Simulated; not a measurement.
# V2O8Tm2, r2SCAN: a self-consistent calculation at fixed positions

Program: an electronic-structure code (development build), plane waves with its own PAW datasets. The cell is strained, with displaced atoms. It was generated, and needn't be a real material.

## Input

Lengths are in Å, energies in eV and positions fractional. Keys for the starting density, mixing and convergence are left out.

```yaml
crystal:
  lattice:
    - [-3.56095612, 3.54941301, 3.15081138]
    - [3.5662467, -3.55255052, 3.16032697]
    - [3.55882992, 3.55042432, -3.15435373]
  atoms:
    - { symbol: V, position: [0.51693839, 0.50523779, 0.01462603] }
    - { symbol: V, position: [0.25669997, 0.75633106, 0.51356078] }
    - { symbol: O, position: [0.54173074, 0.35922738, 0.1963993] }
    - { symbol: O, position: [0.11938846, 0.42285703, 0.3051795] }
    - { symbol: O, position: [0.15839055, 0.33177607, 0.81064351] }
    - { symbol: O, position: [0.10202864, 0.79496325, 0.69304767] }
    - { symbol: O, position: [0.21674991, 0.89969016, 0.31538104] }
    - { symbol: O, position: [0.66100601, 0.46463896, 0.81589768] }
    - { symbol: O, position: [0.60148912, 0.91635735, 0.68645875] }
    - { symbol: O, position: [0.64517462, 0.83926666, 0.18044864] }
    - { symbol: Tm, position: [0.99221996, 0.97980269, 0.99298167] }
    - { symbol: Tm, position: [0.74128578, 0.25178931, 0.48724479] }
kpoints:
  mp_grid: { grid: [4, 4, 4], shift: [0.0, 0.0, 0.5] }
magnetization:
  spin_polarized: false
scf:
  occupations: { method: fermi_dirac }
  lower_state_search: standard
hamiltonian:
  pseudopotentials: { kind: paw }
  xc: r2scan
basis:
  ecutwfc: 500
```

## Result

- Free energy: -36240.4023 eV per cell, -3020.0335 eV per atom (its zero depends on the PAW datasets)
- Energy extrapolated to zero smearing: -36240.0277 eV per cell
- Valence electrons: 120
- k-points at the start of the run: 32
- Spin: not polarised

Electrons near each atom are the smooth valence density's integral over a sphere (radii in Å: V 1.40, O 0.95, Tm 1.40). The spheres may overlap, only waves up to 11 Å⁻¹ are summed, and the values aren't ionic charges.

| Atom | Electrons |
|---|---|
| V 1 | 15.87 |
| V 2 | 15.85 |
| O 3 | 5.92 |
| O 4 | 5.77 |
| O 5 | 5.71 |
| O 6 | 5.86 |
| O 7 | 5.81 |
| O 8 | 5.81 |
| O 9 | 5.82 |
| O 10 | 5.84 |
| Tm 11 | 20.71 |
| Tm 12 | 20.69 |

Long-wave Fourier components of the smooth valence density, as its integral over the cell times exp(-iG·r), in electrons:

| h k l | d, Å | Re | Im |
|---|---|---|---|
| 1 -1 0 | 5.031 | 0.31 | -3.57 |
| 0 0 1 | 5.028 | 0.31 | -0.75 |
| 0 1 0 | 4.728 | 5.93 | -2.81 |
| 1 0 -1 | 4.720 | 5.96 | -6.01 |
| 0 1 -1 | 4.719 | 6.34 | 4.98 |
| 1 0 0 | 4.715 | 3.81 | 7.31 |
| 1 -1 -1 | 3.562 | 57.0 | -1.23 |
| 1 -1 1 | 3.550 | 57.9 | 0.08 |
| 1 1 -1 | 3.156 | -1.25 | 1.63 |
| 1 -2 0 | 2.846 | 0.99 | -2.84 |
| 0 1 1 | 2.844 | -0.24 | 6.55 |
| 2 -1 -1 | 2.841 | 0.39 | 1.20 |
| 1 0 -2 | 2.841 | 3.20 | 0.97 |
| 1 -2 1 | 2.840 | -1.56 | -0.13 |

This state isn't known to be the ground state.
